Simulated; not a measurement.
# Pb2Ga4O8, r2SCAN: a self-consistent calculation at fixed positions

Program: an electronic-structure code (development build), plane waves with its own PAW datasets. The cell is strained, with displaced atoms. It was generated, and needn't be a real material.

## Input

Lengths are in Å, energies in eV and positions fractional. Keys for the starting density, mixing and convergence are left out.

```yaml
crystal:
  lattice:
    - [2.840865, -0.030607, 4.555897]
    - [0.000216, 8.509331, -0.057617]
    - [-2.528346, -0.030743, 4.563908]
  atoms:
    - { symbol: Pb, position: [0.058759, 0.258606, 0.965153] }
    - { symbol: Pb, position: [0.938264, 0.756901, 0.011264] }
    - { symbol: Ga, position: [0.310047, 0.042049, 0.383187] }
    - { symbol: Ga, position: [0.645494, 0.938532, 0.681012] }
    - { symbol: Ga, position: [0.638512, 0.55667, 0.770407] }
    - { symbol: Ga, position: [0.331557, 0.449567, 0.385384] }
    - { symbol: O, position: [0.384646, 0.069431, 0.991044] }
    - { symbol: O, position: [0.381445, 0.456055, 0.981433] }
    - { symbol: O, position: [0.973085, 0.00857, 0.684607] }
    - { symbol: O, position: [0.015538, 0.491037, 0.670762] }
    - { symbol: O, position: [0.631028, 0.844783, 0.326831] }
    - { symbol: O, position: [0.669896, 0.553829, 0.331345] }
    - { symbol: O, position: [0.644617, 0.738231, 0.858708] }
    - { symbol: O, position: [0.377182, 0.2413, 0.47574] }
kpoints:
  mp_grid: { grid: [4, 2, 4], shift: [0.0, 0.5, 0.5] }
magnetization:
  spin_polarized: false
scf:
  occupations: { method: cold, width: 0.0475 }
  lower_state_search: "off"
hamiltonian:
  pseudopotentials: { kind: paw }
  xc: r2scan
basis:
  ecutwfc: 500
```

## Result

- Free energy: -43549.4862 eV per cell, -3110.6776 eV per atom (its zero depends on the PAW datasets)
- Energy extrapolated to zero smearing: -43549.4862 eV per cell
- Valence electrons: 128
- k-points at the start of the run: 16
- Spin: not polarised

Electrons near each atom are the smooth valence density's integral over a sphere (radii in Å: Pb 1.40, Ga 1.40, O 0.95). The spheres may overlap, only waves up to 11 Å⁻¹ are summed, and the values aren't ionic charges.

| Atom | Electrons |
|---|---|
| Pb 1 | 11.86 |
| Pb 2 | 12.51 |
| Ga 3 | 13.00 |
| Ga 4 | 12.67 |
| Ga 5 | 14.69 |
| Ga 6 | 13.41 |
| O 7 | 5.70 |
| O 8 | 5.96 |
| O 9 | 5.79 |
| O 10 | 5.86 |
| O 11 | 5.77 |
| O 12 | 5.67 |
| O 13 | 5.98 |
| O 14 | 5.77 |

Long-wave Fourier components of the smooth valence density, as the integral over the cell of the density times exp(-iG·r), in electrons:

| h k l | d, Å | Re | Im |
|---|---|---|---|
| 0 1 0 | 8.509 | -2.91 | 3.99 |
| 1 0 0 | 4.693 | -14.3 | -0.16 |
| 0 0 1 | 4.560 | 0.22 | 12.1 |
| 1 0 1 | 4.560 | -3.79 | 14.2 |
| 0 2 0 | 4.254 | 23.2 | 2.23 |
| 1 -1 0 | 4.120 | 34.8 | 1.95 |
| 1 1 0 | 4.098 | -30.8 | -4.48 |
| 1 -1 1 | 4.042 | -7.85 | 0.97 |
| 0 1 -1 | 4.031 | 2.47 | 5.65 |
| 0 1 1 | 4.007 | -11.5 | 5.70 |
| 1 1 1 | 3.997 | 7.03 | -5.25 |
| 1 -2 0 | 3.162 | -18.8 | -6.79 |
| 1 2 0 | 3.142 | -20.8 | -5.63 |
| 1 -2 1 | 3.132 | -33.5 | -4.09 |

This state isn't known to be the ground state.
